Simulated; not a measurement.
# Ba2S4O2TeGd2, PBEsol: a self-consistent calculation at fixed positions

Program: an electronic-structure code (development build), plane waves with its own PAW datasets. The cell is a stack of two films. It was generated, and needn't be a real material.

## Input

Lengths are in Å, energies in eV and positions fractional. Keys for the starting density, mixing and convergence are left out.

```yaml
crystal:
  lattice:
    - [4.369014, 0.018572, 0.038317]
    - [2.15356, -7.305507, -0.066957]
    - [0.082837, 0.111727, 9.622739]
  atoms:
    - { symbol: Ba, position: [0.191764, 0.062555, 0.435417] }
    - { symbol: Ba, position: [0.126774, 0.577494, 0.144804] }
    - { symbol: S, position: [0.762603, 0.303245, 0.172564] }
    - { symbol: S, position: [0.510387, 0.848616, 0.118463] }
    - { symbol: S, position: [0.537358, 0.336535, 0.416013] }
    - { symbol: S, position: [0.821152, 0.787611, 0.472417] }
    - { symbol: O, position: [0.510312, 0.674478, 0.834051] }
    - { symbol: O, position: [0.046627, 0.588624, 0.666163] }
    - { symbol: Te, position: [0.241347, 0.22527, 0.917552] }
    - { symbol: Gd, position: [0.628735, 0.422033, 0.694751] }
    - { symbol: Gd, position: [0.91938, 0.838893, 0.803632] }
kpoints:
  mp_grid: { grid: [4, 3, 2], shift: [0.0, 0.5, 0.5] }
magnetization:
  spin_polarized: false
scf:
  occupations: { method: gaussian, width: 0.025 }
  lower_state_search: "off"
hamiltonian:
  pseudopotentials: { kind: paw }
  xc: pbesol
basis:
  ecutwfc: 420
```

## Result

- Free energy: -41738.5454 eV per cell, -3794.4132 eV per atom (its zero depends on the PAW datasets)
- Energy extrapolated to zero smearing: -41738.5169 eV per cell
- Valence electrons: 108
- k-points at the start of the run: 12
- Spin: not polarised

Electrons near each atom are the smooth valence density's integral over a sphere (radii in Å: Ba 1.40, S 1.32, O 0.95, Te 1.40, Gd 1.40). The spheres may overlap, only waves up to 11 Å⁻¹ are summed, and the values aren't ionic charges.

| Atom | Electrons |
|---|---|
| Ba 1 | 7.40 |
| Ba 2 | 7.42 |
| S 3 | 5.09 |
| S 4 | 5.11 |
| S 5 | 5.22 |
| S 6 | 5.08 |
| O 7 | 5.49 |
| O 8 | 5.47 |
| Te 9 | 13.99 |
| Gd 10 | 15.77 |
| Gd 11 | 15.73 |

Long-wave Fourier components of the smooth valence density, as its integral over the cell times exp(-iG·r), in electrons:

| h k l | d, Å | Re | Im |
|---|---|---|---|
| 0 0 1 | 9.620 | 6.69 | 26.2 |
| 0 1 0 | 7.313 | -10.9 | 0.75 |
| 0 1 -1 | 5.888 | 9.29 | 7.69 |
| 0 1 1 | 5.758 | -4.11 | -7.30 |
| 0 0 2 | 4.810 | -13.6 | 6.53 |
| 1 0 0 | 4.195 | 2.59 | 2.58 |
| 1 1 0 | 4.176 | -0.79 | 6.00 |
| 0 1 -2 | 4.062 | 9.74 | -31.5 |
| 0 1 2 | 3.976 | 16.1 | 8.96 |
| 1 0 1 | 3.878 | -6.46 | -7.50 |
| 1 1 1 | 3.845 | -16.9 | 3.39 |
| 1 1 -1 | 3.817 | -5.11 | -4.96 |
| 1 0 -1 | 3.813 | 9.31 | -12.5 |
| 0 2 0 | 3.657 | -12.3 | 12.0 |

This state isn't known to be the ground state.
